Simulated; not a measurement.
# Pr2Si4Os4, r2SCAN: a self-consistent calculation at fixed positions

Program: an electronic-structure code (development build), plane waves with its own PAW datasets. The cell matches entry 1533059 of the Crystallography Open Database, at 1.029 times its volume per atom.

## Input

Lengths are in Å, energies in eV and positions fractional. Keys for the starting density, mixing and convergence are left out.

```yaml
crystal:
  lattice:
    - [0.0, 0.0, 9.99626766]
    - [4.20790267, 0.0, 0.0]
    - [0.0, 4.20790267, 0.0]
  atoms:
    - { symbol: Pr, position: [0.0, 0.0, 0.0], spin: 2.0 }
    - { symbol: Pr, position: [0.5, 0.5, 0.5], spin: 2.0 }
    - { symbol: Si, position: [0.3697, 0.0, 0.0] }
    - { symbol: Si, position: [0.8697, 0.5, 0.5] }
    - { symbol: Si, position: [0.1303, 0.5, 0.5] }
    - { symbol: Si, position: [0.6303, 0.0, 0.0] }
    - { symbol: Os, position: [0.25, 0.0, 0.5], spin: 2.0 }
    - { symbol: Os, position: [0.75, 0.5, 0.0], spin: 2.0 }
    - { symbol: Os, position: [0.25, 0.5, 0.0], spin: 2.0 }
    - { symbol: Os, position: [0.75, 0.0, 0.5], spin: 2.0 }
kpoints:
  mp_grid: { grid: [2, 4, 4], shift: [0.5, 0.5, 0.5] }
magnetization:
  spin_polarized: true
scf:
  occupations: { method: fermi_dirac, width: 0.0791 }
hamiltonian:
  pseudopotentials: { kind: paw }
  xc: r2scan
basis:
  ecutwfc: 500
```

## Result

- Free energy: -62051.8663 eV per cell, -6205.1866 eV per atom (its zero depends on the PAW datasets)
- Energy extrapolated to zero smearing: -62051.7912 eV per cell
- Valence electrons: 106
- k-points at the start of the run: 16 (the crystal's symmetry wasn't imposed)
- Spin: collinear
- Total spin moment of the cell: about 4.3 μB

Electrons near each atom are the smooth valence density's integral over a sphere (radii in Å: Pr 1.40, Si 1.40, Os 1.40). The spheres may overlap, only waves up to 11 Å⁻¹ are summed, and the values aren't ionic charges. The spin moments are the program's own, from other spheres that don't overlap.

| Atom | Electrons | Spin moment, μB |
|---|---|---|
| Pr 1 | 10.42 | 2.13 |
| Pr 2 | 10.42 | 2.13 |
| Si 3 | 3.97 | 0.00 |
| Si 4 | 3.97 | 0.00 |
| Si 5 | 3.97 | 0.00 |
| Si 6 | 3.97 | 0.00 |
| Os 7 | 15.09 | -0.08 |
| Os 8 | 15.09 | -0.08 |
| Os 9 | 15.09 | -0.08 |
| Os 10 | 15.09 | -0.08 |

Long-wave Fourier components of the smooth valence density, as its integral over the cell times exp(-iG·r), in electrons:

| h k l | d, Å | Re | Im |
|---|---|---|---|
| 2 0 0 | 4.998 | -34.1 | 0.00 |
| 1 0 1 | 3.878 | 10.0 | 0.00 |
| 1 0 -1 | 3.878 | 10.0 | 0.00 |
| 1 1 0 | 3.878 | 10.1 | 0.00 |
| 1 -1 0 | 3.878 | 10.1 | 0.00 |
| 0 1 1 | 2.975 | -20.9 | 0.00 |
| 0 1 -1 | 2.975 | -20.9 | 0.00 |
| 3 0 1 | 2.612 | 11.1 | 0.00 |
| 3 0 -1 | 2.612 | 11.1 | 0.00 |
| 3 1 0 | 2.612 | 11.1 | 0.00 |
| 3 -1 0 | 2.612 | 11.1 | 0.00 |
| 2 1 1 | 2.557 | 38.6 | 0.00 |
| 2 1 -1 | 2.557 | 38.6 | 0.00 |
| 2 -1 1 | 2.557 | 38.6 | 0.00 |

This state isn't known to be the ground state. An open f shell has many self-consistent states, and a run often ends in a higher one.
